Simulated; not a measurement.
# TaF6Tl2, r2SCAN0: a self-consistent calculation at fixed positions

Program: an electronic-structure code (development build), plane waves with its own PAW datasets. The cell is a known structure type with other elements put in, at an estimated volume. It was generated, and needn't be a real material.

## Input

Lengths are in Å, energies in eV and positions fractional. Keys for the starting density, mixing and convergence are left out.

```yaml
crystal:
  lattice:
    - [0.0, 4.123027, 4.123027]
    - [4.123027, 0.0, 4.123027]
    - [4.123027, 4.123027, 0.0]
  atoms:
    - { symbol: Ta, position: [0.0, 0.0, 0.0] }
    - { symbol: F, position: [0.7601, 0.2399, 0.7601] }
    - { symbol: F, position: [0.7601, 0.2399, 0.2399] }
    - { symbol: F, position: [0.2399, 0.7601, 0.2399] }
    - { symbol: F, position: [0.2399, 0.7601, 0.7601] }
    - { symbol: F, position: [0.7601, 0.7601, 0.2399] }
    - { symbol: F, position: [0.2399, 0.2399, 0.7601] }
    - { symbol: Tl, position: [0.75, 0.75, 0.75] }
    - { symbol: Tl, position: [0.25, 0.25, 0.25] }
kpoints:
  mp_grid: { grid: [2, 2, 2], shift: [0, 0, 0] }
magnetization:
  spin_polarized: false
scf:
  occupations: { method: gaussian, width: 0.195 }
hamiltonian:
  pseudopotentials: { kind: paw }
  xc: r2scan0
basis:
  ecutwfc: 500
```

## Result

The hybrid ran on the mesh above. Its free energy and density were then corrected to a 4×4×4 mesh, by adding the change that an r2SCAN run showed between the two meshes.

- Free energy: -37713.0513 eV per cell, -4190.3390 eV per atom (its zero depends on the PAW datasets)
- Valence electrons: 81
- k-points at the start of the run: 3
- Spin: not polarised

Electrons near each atom are the smooth valence density's integral over a sphere (radii in Å: Ta 1.40, F 0.96, Tl 1.40). The spheres may overlap, only waves up to 11 Å⁻¹ are summed, and the values aren't ionic charges.

| Atom | Electrons |
|---|---|
| Ta 1 | 11.73 |
| F 2 | 6.78 |
| F 3 | 6.78 |
| F 4 | 6.78 |
| F 5 | 6.78 |
| F 6 | 6.78 |
| F 7 | 6.78 |
| Tl 8 | 11.14 |
| Tl 9 | 11.14 |

Long-wave Fourier components of the smooth valence density, as its integral over the cell times exp(-iG·r), in electrons:

| h k l | d, Å | Re | Im |
|---|---|---|---|
| 0 0 1 | 4.761 | 11.6 | 0.00 |
| 0 1 0 | 4.761 | 11.6 | 0.00 |
| 1 0 0 | 4.761 | 11.6 | 0.00 |
| 1 1 1 | 4.761 | 11.6 | 0.00 |
| 0 1 1 | 4.123 | 3.08 | 0.00 |
| 1 0 1 | 4.123 | 3.08 | 0.00 |
| 1 1 0 | 4.123 | 3.08 | 0.00 |
| 0 1 -1 | 2.915 | 9.06 | 0.00 |
| 1 0 -1 | 2.915 | 9.06 | 0.00 |
| 1 1 2 | 2.915 | 9.06 | 0.00 |
| 1 2 1 | 2.915 | 9.06 | 0.00 |
| 1 -1 0 | 2.915 | 9.06 | 0.00 |
| 2 1 1 | 2.915 | 9.06 | 0.00 |
| 0 1 2 | 2.486 | 4.45 | 0.00 |

This state isn't known to be the ground state.
